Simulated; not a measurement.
# S2NaCr, a composed functional: a self-consistent calculation at fixed positions

Program: an electronic-structure code (development build), plane waves with its own PAW datasets. The cell matches entry 1539842 of the Crystallography Open Database, at 1.042 times its volume per atom.

## Input

Lengths are in Å, energies in eV and positions fractional. Keys for the starting density, mixing and convergence are left out.

```yaml
crystal:
  lattice:
    - [3.558578, 0.0, 0.0]
    - [-1.779289, 3.08182, 0.0]
    - [-1.779289, 1.027273, 6.613613]
  atoms:
    - { symbol: S, position: [0.264, 0.736, 0.792] }
    - { symbol: S, position: [0.736, 0.264, 0.208] }
    - { symbol: Na, position: [0.5, 0.5, 0.5] }
    - { symbol: Cr, position: [0.0, 0.0, 0.0] }
kpoints:
  mp_grid: { grid: [6, 6, 3], shift: [0.0, 0.0, 0.5] }
magnetization:
  spin_polarized: false
scf:
  occupations: { method: fermi_dirac }
  lower_state_search: "off"
hamiltonian:
  pseudopotentials: { kind: paw }
  xc: { exchange: r2scan, correlation: pbe }
basis:
  ecutwfc: 500
```

## Result

- Free energy: -6685.6334 eV per cell, -1671.4083 eV per atom (its zero depends on the PAW datasets)
- Energy extrapolated to zero smearing: -6685.5341 eV per cell
- Valence electrons: 35
- k-points at the start of the run: 34
- Spin: not polarised

Electrons near each atom are the smooth valence density's integral over a sphere (radii in Å: S 1.32, Na 1.40, Cr 1.40). The spheres may overlap, only waves up to 11 Å⁻¹ are summed, and the values aren't ionic charges.

| Atom | Electrons |
|---|---|
| S 1 | 5.42 |
| S 2 | 5.42 |
| Na 3 | 8.30 |
| Cr 4 | 13.17 |

Long-wave Fourier components of the smooth valence density, as its integral over the cell times exp(-iG·r), in electrons:

| h k l | d, Å | Re | Im |
|---|---|---|---|
| 0 0 1 | 6.614 | 7.09 | 0.00 |
| 0 0 2 | 3.307 | 11.3 | 0.00 |
| 0 1 0 | 3.045 | 2.23 | 0.00 |
| 1 0 0 | 3.045 | 2.23 | 0.00 |
| 1 -1 -1 | 3.045 | 2.23 | 0.00 |
| 0 1 1 | 2.943 | 10.7 | 0.00 |
| 1 0 -1 | 2.943 | 10.7 | 0.00 |
| 1 -1 0 | 2.943 | 10.7 | 0.00 |
| 0 1 -1 | 2.618 | 18.4 | 0.00 |
| 1 0 1 | 2.618 | 18.4 | 0.00 |
| 1 -1 -2 | 2.618 | 18.4 | 0.00 |
| 0 1 2 | 2.434 | 0.51 | 0.00 |
| 1 0 -2 | 2.434 | 0.51 | 0.00 |
| 1 -1 1 | 2.434 | 0.51 | 0.00 |

This state isn't known to be the ground state.
